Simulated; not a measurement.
# Zr2Rb4Cl12, a composed functional: a self-consistent calculation at fixed positions

Program: an electronic-structure code (development build), plane waves with its own PAW datasets. The cell is strained, with displaced atoms. It was generated, and needn't be a real material.

## Input

Lengths are in Å, energies in eV and positions fractional. Keys for the starting density, mixing and convergence are left out.

```yaml
crystal:
  lattice:
    - [-5.065224, -0.03495, 5.071332]
    - [5.098088, 0.008778, 5.104196]
    - [0.043728, 10.196756, -0.026172]
  atoms:
    - { symbol: Zr, position: [0.984512, 0.988453, 0.038524] }
    - { symbol: Zr, position: [0.506921, 0.544503, 0.514156] }
    - { symbol: Rb, position: [0.027906, 0.510089, 0.254381] }
    - { symbol: Rb, position: [0.47171, 0.010855, 0.752614] }
    - { symbol: Rb, position: [0.948788, 0.482931, 0.750353] }
    - { symbol: Rb, position: [0.500736, 0.972996, 0.267539] }
    - { symbol: Cl, position: [0.287454, 0.74457, 0.519296] }
    - { symbol: Cl, position: [0.740894, 0.220052, 0.984473] }
    - { symbol: Cl, position: [0.97118, 0.04581, 0.254791] }
    - { symbol: Cl, position: [0.513661, 0.468337, 0.723045] }
    - { symbol: Cl, position: [0.236039, 0.73482, 0.995358] }
    - { symbol: Cl, position: [0.73019, 0.296403, 0.52315] }
    - { symbol: Cl, position: [0.96143, 0.004593, 0.783892] }
    - { symbol: Cl, position: [0.484213, 0.492216, 0.249831] }
    - { symbol: Cl, position: [0.238625, 0.227455, 0.985994] }
    - { symbol: Cl, position: [0.718048, 0.766432, 0.51294] }
    - { symbol: Cl, position: [0.249468, 0.284111, 0.510242] }
    - { symbol: Cl, position: [0.769669, 0.717721, 0.02266] }
kpoints:
  mp_grid: { grid: [3, 3, 2], shift: [0.5, 0.5, 0.5] }
magnetization:
  spin_polarized: false
scf:
  occupations: { method: fermi_dirac }
  lower_state_search: "off"
hamiltonian:
  pseudopotentials: { kind: paw }
  xc: { exchange: rpbe, correlation: lyp }
basis:
  ecutwfc: 420
```

## Result

- Free energy: -34519.6988 eV per cell, -1917.7610 eV per atom (its zero depends on the PAW datasets)
- Energy extrapolated to zero smearing: -34519.6988 eV per cell
- Valence electrons: 144
- k-points at the start of the run: 9
- Spin: not polarised

Electrons near each atom are the smooth valence density's integral over a sphere (radii in Å: Zr 1.40, Rb 1.40, Cl 1.28). The spheres may overlap, only waves up to 11 Å⁻¹ are summed, and the values aren't ionic charges.

| Atom | Electrons |
|---|---|
| Zr 1 | 10.01 |
| Zr 2 | 10.63 |
| Rb 3 | 7.44 |
| Rb 4 | 7.45 |
| Rb 5 | 7.46 |
| Rb 6 | 7.44 |
| Cl 7 | 6.46 |
| Cl 8 | 6.26 |
| Cl 9 | 6.34 |
| Cl 10 | 6.42 |
| Cl 11 | 6.22 |
| Cl 12 | 6.34 |
| Cl 13 | 6.26 |
| Cl 14 | 6.22 |
| Cl 15 | 6.24 |
| Cl 16 | 6.40 |
| Cl 17 | 6.26 |
| Cl 18 | 6.25 |

Long-wave Fourier components of the smooth valence density, as the integral over the cell of the density times exp(-iG·r), in electrons:

| h k l | d, Å | Re | Im |
|---|---|---|---|
| 0 0 1 | 10.196 | -1.06 | 1.47 |
| 0 1 0 | 7.214 | -2.48 | 0.60 |
| 1 0 0 | 7.167 | -2.77 | 3.66 |
| 0 1 1 | 5.896 | 26.4 | -4.27 |
| 1 0 -1 | 5.891 | 28.3 | 4.17 |
| 0 1 -1 | 5.882 | 18.7 | 0.29 |
| 1 0 1 | 5.837 | 22.8 | -2.92 |
| 0 0 2 | 5.098 | 13.0 | -6.66 |
| 1 1 0 | 5.088 | 13.9 | -2.91 |
| 1 -1 0 | 5.081 | 13.3 | 4.64 |
| 1 -1 -1 | 4.564 | -6.72 | -2.14 |
| 1 1 -1 | 4.562 | -2.04 | 5.91 |
| 1 1 1 | 4.543 | 3.78 | 6.66 |
| 1 -1 1 | 4.532 | 6.80 | -7.30 |

This state isn't known to be the ground state.
